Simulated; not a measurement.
# Zr, r2SCAN: a self-consistent calculation at fixed positions

Program: an electronic-structure code (development build), plane waves with its own PAW datasets. The system is an isolated atom, molecule or cluster in a periodic box.

## Input

Lengths are in Å, energies in eV and positions fractional. Keys for the starting density, mixing and convergence are left out.

```yaml
crystal:
  lattice:
    - [10.719608, 0.0, 0.0]
    - [0.0, 11.419438, 0.0]
    - [0.0, 0.0, 9.222935]
  atoms:
    - { symbol: Zr, position: [0.06582, 0.677355, 0.320386] }
kpoints:
  mp_grid: { grid: [1, 1, 1], shift: [0.0, 0.0, 0.0] }
magnetization:
  spin_polarized: false
scf:
  occupations: { method: fermi_dirac }
  lower_state_search: "off"
hamiltonian:
  pseudopotentials: { kind: paw }
  xc: r2scan
basis:
  ecutwfc: 500
```

## Result

- Free energy: -4187.6313 eV per cell, -4187.6313 eV per atom (its zero depends on the PAW datasets)
- Energy extrapolated to zero smearing: -4187.3810 eV per cell
- Valence electrons: 12
- k-points at the start of the run: 1
- Spin: not polarised

Electrons near each atom are the smooth valence density's integral over a sphere (radii in Å: Zr 1.40). The spheres may overlap, only waves up to 11 Å⁻¹ are summed, and the values aren't ionic charges.

| Atom | Electrons |
|---|---|
| Zr 1 | 9.65 |

Long-wave Fourier components of the smooth valence density, as its integral over the cell times exp(-iG·r), in electrons:

| h k l | d, Å | Re | Im |
|---|---|---|---|
| 0 1 0 | 11.419 | -4.93 | 10.0 |
| 1 0 0 | 10.720 | 10.2 | -4.46 |
| 0 0 1 | 9.223 | -4.62 | -9.75 |
| 1 1 0 | 7.816 | -0.45 | 10.4 |
| 1 -1 0 | 7.816 | -7.94 | -6.70 |
| 0 1 1 | 7.175 | 10.1 | 0.14 |
| 0 1 -1 | 7.175 | -6.31 | -7.93 |
| 1 0 1 | 6.991 | -7.59 | -6.59 |
| 1 0 -1 | 6.991 | -0.29 | 10.0 |
| 1 1 1 | 5.963 | 8.74 | -3.69 |
| 1 1 -1 | 5.963 | -8.40 | -4.42 |
| 1 -1 1 | 5.963 | -2.43 | 9.17 |
| 1 -1 -1 | 5.963 | 8.63 | -3.94 |
| 0 2 0 | 5.710 | -5.70 | -7.38 |

This state isn't known to be the ground state.
